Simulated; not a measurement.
# Cu4Re2S4, a composed functional: a self-consistent calculation at fixed positions

Program: an electronic-structure code (development build), plane waves with its own PAW datasets. The cell is a known structure type with other elements put in, at an estimated volume. It was generated, and needn't be a real material.

## Input

Lengths are in Å, energies in eV and positions fractional. Keys for the starting density, mixing and convergence are left out.

```yaml
crystal:
  lattice:
    - [4.23680564, 4.27127704, 0.0]
    - [4.23680564, -4.27127704, 0.0]
    - [4.19728445, 0.0, -4.56114702]
  atoms:
    - { symbol: Cu, position: [0.0, 0.0, 0.0] }
    - { symbol: Cu, position: [0.0, 0.0, 0.5] }
    - { symbol: Re, position: [0.3725, 0.6275, 0.75] }
    - { symbol: Re, position: [0.6275, 0.3725, 0.25] }
    - { symbol: S, position: [0.3541, 0.9875, 0.7899] }
    - { symbol: S, position: [0.0125, 0.6459, 0.7101] }
    - { symbol: S, position: [0.6459, 0.0125, 0.2101] }
    - { symbol: S, position: [0.9875, 0.3541, 0.2899] }
    - { symbol: Cu, position: [0.5, 0.0, 0.0] }
    - { symbol: Cu, position: [0.0, 0.5, 0.5] }
kpoints:
  mp_grid: { grid: [4, 4, 4], shift: [0.0, 0.0, 0.5] }
magnetization:
  spin_polarized: false
scf:
  occupations: { method: fermi_dirac, width: 0.0366 }
  lower_state_search: "off"
hamiltonian:
  pseudopotentials: { kind: paw }
  xc: { exchange: { slater: 0.53, b88: 0.47 }, correlation: lyp }
basis:
  ecutwfc: 420
```

## Result

- Free energy: -51186.5459 eV per cell, -5118.6546 eV per atom (its zero depends on the PAW datasets)
- Energy extrapolated to zero smearing: -51186.5185 eV per cell
- Valence electrons: 130
- k-points at the start of the run: 20
- Spin: not polarised

Electrons near each atom are the smooth valence density's integral over a sphere (radii in Å: Cu 1.40, Re 1.40, S 1.32). The spheres may overlap, only waves up to 11 Å⁻¹ are summed, and the values aren't ionic charges.

| Atom | Electrons |
|---|---|
| Cu 1 | 19.44 |
| Cu 2 | 19.44 |
| Re 3 | 13.65 |
| Re 4 | 13.65 |
| S 5 | 6.27 |
| S 6 | 6.27 |
| S 7 | 6.27 |
| S 8 | 6.27 |
| Cu 9 | 19.46 |
| Cu 10 | 19.46 |

Long-wave Fourier components of the smooth valence density, as its integral over the cell times exp(-iG·r), in electrons:

| h k l | d, Å | Re | Im |
|---|---|---|---|
| 0 1 0 | 5.036 | 21.1 | 0.00 |
| 1 0 0 | 5.036 | 21.1 | 0.00 |
| 0 1 1 | 5.008 | 13.1 | 0.00 |
| 1 0 1 | 5.008 | -13.1 | 0.00 |
| 1 -1 0 | 4.271 | -11.5 | 0.00 |
| 1 -1 1 | 3.118 | -9.07 | 0.00 |
| 1 -1 -1 | 3.118 | 9.07 | 0.00 |
| 1 1 0 | 3.118 | 11.1 | 0.00 |
| 1 1 2 | 3.091 | -7.25 | 0.00 |
| 0 2 1 | 3.008 | 22.2 | 0.00 |
| 2 0 1 | 3.008 | -22.2 | 0.00 |
| 0 1 -1 | 2.720 | 43.8 | 0.00 |
| 1 0 -1 | 2.720 | -43.8 | 0.00 |
| 0 1 2 | 2.707 | 37.7 | 0.00 |

This state isn't known to be the ground state.
